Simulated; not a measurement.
# Eu2Pd2Cs2O6, LDA +U: a self-consistent calculation at fixed positions

Program: an electronic-structure code (development build), plane waves with its own PAW datasets. The cell is a known structure type with other elements put in, at an estimated volume. It was generated, and needn't be a real material.

## Input

Lengths are in Å, energies in eV and positions fractional. Keys for the starting density, mixing and convergence are left out.

```yaml
crystal:
  lattice:
    - [0.0, 4.06247382, 0.0]
    - [6.77483955, -2.03123691, 0.0]
    - [1.92424756, 0.0, -7.34315794]
  atoms:
    - { symbol: Eu, position: [0.65042, 0.30084, 0.92179] }
    - { symbol: Eu, position: [0.34958, 0.69916, 0.07821] }
    - { symbol: Pd, position: [0.00683, 0.01366, 0.22095] }
    - { symbol: Pd, position: [0.99317, 0.98634, 0.77905] }
    - { symbol: Cs, position: [0.35682, 0.71364, 0.5643] }
    - { symbol: Cs, position: [0.64318, 0.28636, 0.4357] }
    - { symbol: O, position: [0.8305, 0.661, 0.8701] }
    - { symbol: O, position: [0.1695, 0.339, 0.1299] }
    - { symbol: O, position: [0.4943, 0.9886, 0.804] }
    - { symbol: O, position: [0.5057, 0.0114, 0.196] }
    - { symbol: O, position: [0.1525, 0.305, 0.7239] }
    - { symbol: O, position: [0.8475, 0.695, 0.2761] }
kpoints:
  mp_grid: { grid: [5, 3, 3], shift: [0.5, 0.5, 0.5] }
magnetization:
  spin_polarized: false
scf:
  occupations: { method: fermi_dirac }
hamiltonian:
  pseudopotentials: { kind: paw }
  xc: lda
  hubbard:
    projectors: all-electron-ortho-atomic
    sites: [{ species: Pd, l: d, u_eff: 3.8 }]
basis:
  ecutwfc: 420
```

## Result

- Free energy: -45153.6207 eV per cell, -3762.8017 eV per atom (its zero depends on the PAW datasets)
- Energy extrapolated to zero smearing: -45152.7486 eV per cell
- Valence electrons: 124
- k-points at the start of the run: 23
- Spin: not polarised

Electrons near each atom are the smooth valence density's integral over a sphere (radii in Å: Eu 1.40, Pd 1.40, Cs 1.40, O 0.95). The spheres may overlap, only waves up to 11 Å⁻¹ are summed, and the values aren't ionic charges.

| Atom | Electrons |
|---|---|
| Eu 1 | 14.65 |
| Eu 2 | 14.65 |
| Pd 3 | 17.47 |
| Pd 4 | 17.47 |
| Cs 5 | 6.74 |
| Cs 6 | 6.74 |
| O 7 | 5.54 |
| O 8 | 5.54 |
| O 9 | 5.62 |
| O 10 | 5.62 |
| O 11 | 5.54 |
| O 12 | 5.54 |

Eigenvalues of the Hubbard occupation matrices (for one spin):

- Pd 3 4d: 0.52 0.95 0.98 0.99 0.99
- Pd 4 4d: 0.52 0.95 0.98 0.99 0.99

Long-wave Fourier components of the smooth valence density, as its integral over the cell times exp(-iG·r), in electrons:

| h k l | d, Å | Re | Im |
|---|---|---|---|
| 0 0 1 | 7.343 | 28.9 | 0.00 |
| 0 1 0 | 6.554 | 21.5 | 0.00 |
| 0 1 1 | 5.653 | 8.54 | 0.00 |
| 0 1 -1 | 4.370 | -6.69 | 0.00 |
| 1 0 0 | 3.880 | 8.67 | 0.00 |
| 1 -1 0 | 3.880 | 8.67 | 0.00 |
| 0 0 2 | 3.672 | -24.1 | 0.00 |
| 0 1 2 | 3.618 | -22.9 | 0.00 |
| 1 0 1 | 3.542 | -7.86 | 0.00 |
| 1 -1 -1 | 3.542 | -7.86 | 0.00 |
| 1 -1 1 | 3.329 | 1.80 | 0.00 |
| 1 0 -1 | 3.329 | 1.80 | 0.00 |
| 0 2 1 | 3.322 | -12.6 | 0.00 |
| 0 2 0 | 3.277 | -0.74 | 0.00 |

This state isn't known to be the ground state.
